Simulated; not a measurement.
# Os2Rh4, PBE: a self-consistent calculation at fixed positions

Program: an electronic-structure code (development build), plane waves with its own PAW datasets. The cell is disordered. It was generated, and needn't be a real material.

## Input

Lengths are in Å, energies in eV and positions fractional. Keys for the starting density, mixing and convergence are left out.

```yaml
crystal:
  lattice:
    - [4.873053, -0.152222, -0.558629]
    - [0.609555, 3.691539, 0.722495]
    - [0.379069, -0.565438, 4.063577]
  atoms:
    - { symbol: Os, position: [0.822673, 0.403814, 0.502441] }
    - { symbol: Os, position: [0.113574, 0.382284, 0.042206] }
    - { symbol: Rh, position: [0.839298, 0.902889, 0.868009] }
    - { symbol: Rh, position: [0.549448, 0.951092, 0.395315] }
    - { symbol: Rh, position: [0.58436, 0.428449, 0.997173] }
    - { symbol: Rh, position: [0.083373, 0.86957, 0.380296] }
kpoints:
  mp_grid: { grid: [4, 5, 5], shift: [0.0, 0.0, 0.5] }
magnetization:
  spin_polarized: false
scf:
  occupations: { method: fermi_dirac }
  lower_state_search: "off"
hamiltonian:
  pseudopotentials: { kind: paw }
  xc: pbe
basis:
  ecutwfc: 420
```

## Result

- Free energy: -48370.0620 eV per cell, -8061.6770 eV per atom (its zero depends on the PAW datasets)
- Energy extrapolated to zero smearing: -48369.9763 eV per cell
- Valence electrons: 100
- k-points at the start of the run: 51
- Spin: not polarised

Electrons near each atom are the smooth valence density's integral over a sphere (radii in Å: Os 1.40, Rh 1.40). The spheres may overlap, only waves up to 11 Å⁻¹ are summed, and the values aren't ionic charges.

| Atom | Electrons |
|---|---|
| Os 1 | 16.29 |
| Os 2 | 15.78 |
| Rh 3 | 17.79 |
| Rh 4 | 17.21 |
| Rh 5 | 17.44 |
| Rh 6 | 17.57 |

Long-wave Fourier components of the smooth valence density, as its integral over the cell times exp(-iG·r), in electrons:

| h k l | d, Å | Re | Im |
|---|---|---|---|
| 1 0 0 | 4.878 | 9.32 | 19.4 |
| 0 0 1 | 4.109 | 1.61 | -9.94 |
| 0 1 0 | 3.779 | 2.27 | 0.98 |
| 1 0 -1 | 3.181 | 9.07 | -3.50 |
| 1 1 0 | 3.158 | 1.93 | 3.81 |
| 1 0 1 | 3.106 | -11.9 | 1.05 |
| 0 1 1 | 2.885 | -14.3 | -12.3 |
| 1 -1 0 | 2.842 | 0.54 | -4.18 |
| 0 1 -1 | 2.688 | -15.8 | -5.60 |
| 1 1 1 | 2.558 | -3.46 | 12.1 |
| 1 1 -1 | 2.453 | 5.97 | 8.78 |
| 2 0 0 | 2.439 | 8.70 | -13.8 |
| 1 -1 -1 | 2.415 | 22.6 | -1.69 |
| 1 -1 1 | 2.267 | 15.0 | 14.9 |

This state isn't known to be the ground state.
